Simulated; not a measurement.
# H2, a composed functional: a self-consistent calculation at fixed positions

Program: an electronic-structure code (development build), plane waves with its own PAW datasets. The cell is a crystal's, with a point defect. It was generated, and needn't be a real material.

## Input

Lengths are in Å, energies in eV and positions fractional. Keys for the starting density, mixing and convergence are left out.

```yaml
crystal:
  lattice:
    - [0.004278, 2.100468, 2.099213]
    - [2.113933, -0.024103, 2.127593]
    - [2.090625, 2.105541, -0.000795]
  atoms:
    - { symbol: H, position: [0.210878, 0.207244, 0.29722] }
    - { symbol: H, position: [0.719934, 0.699045, 0.810443] }
kpoints:
  mp_grid: { grid: [7, 7, 7], shift: [0.5, 0.0, 0.0] }
magnetization:
  spin_polarized: false
scf:
  occupations: { method: gaussian, width: 0.2388 }
hamiltonian:
  pseudopotentials: { kind: paw }
  xc:
    exchange: { pbe: { weight: 1.0, kappa: 1.056, mu: 0.2683 } }
    correlation: { pbesol: 1.0 }
basis:
  ecutwfc: 420
```

## Result

- Free energy: -28.5884 eV per cell, -14.2942 eV per atom (its zero depends on the PAW datasets)
- Energy extrapolated to zero smearing: -28.5810 eV per cell
- Valence electrons: 2
- k-points at the start of the run: 172
- Spin: not polarised

Electrons near each atom are the smooth valence density's integral over a sphere (radii in Å: H 0.66). The spheres may overlap, only waves up to 11 Å⁻¹ are summed, and the values aren't ionic charges.

| Atom | Electrons |
|---|---|
| H 1 | 0.41 |
| H 2 | 0.41 |

Long-wave Fourier components of the smooth valence density, as its integral over the cell times exp(-iG·r), in electrons:

| h k l | d, Å | Re | Im |
|---|---|---|---|
| 0 1 0 | 2.465 | -0.03 | -0.01 |
| 0 0 1 | 2.429 | 0.04 | -0.02 |
| 1 1 1 | 2.428 | -0.05 | -0.01 |
| 1 0 0 | 2.421 | 0.03 | 0.01 |
| 1 0 1 | 2.115 | -0.66 | 0.08 |
| 1 1 0 | 2.114 | -0.58 | -0.33 |
| 0 1 1 | 2.100 | -0.66 | 0.03 |
| 0 1 -1 | 1.505 | 0.27 | 0.20 |
| 1 2 1 | 1.499 | 0.29 | 0.15 |
| 1 -1 0 | 1.497 | 0.33 | -0.03 |
| 2 1 1 | 1.485 | 0.30 | 0.12 |
| 1 1 2 | 1.484 | 0.32 | -0.05 |
| 1 0 -1 | 1.480 | 0.27 | 0.17 |
| 1 -1 1 | 1.284 | 0.02 | -0.01 |

This state isn't known to be the ground state.
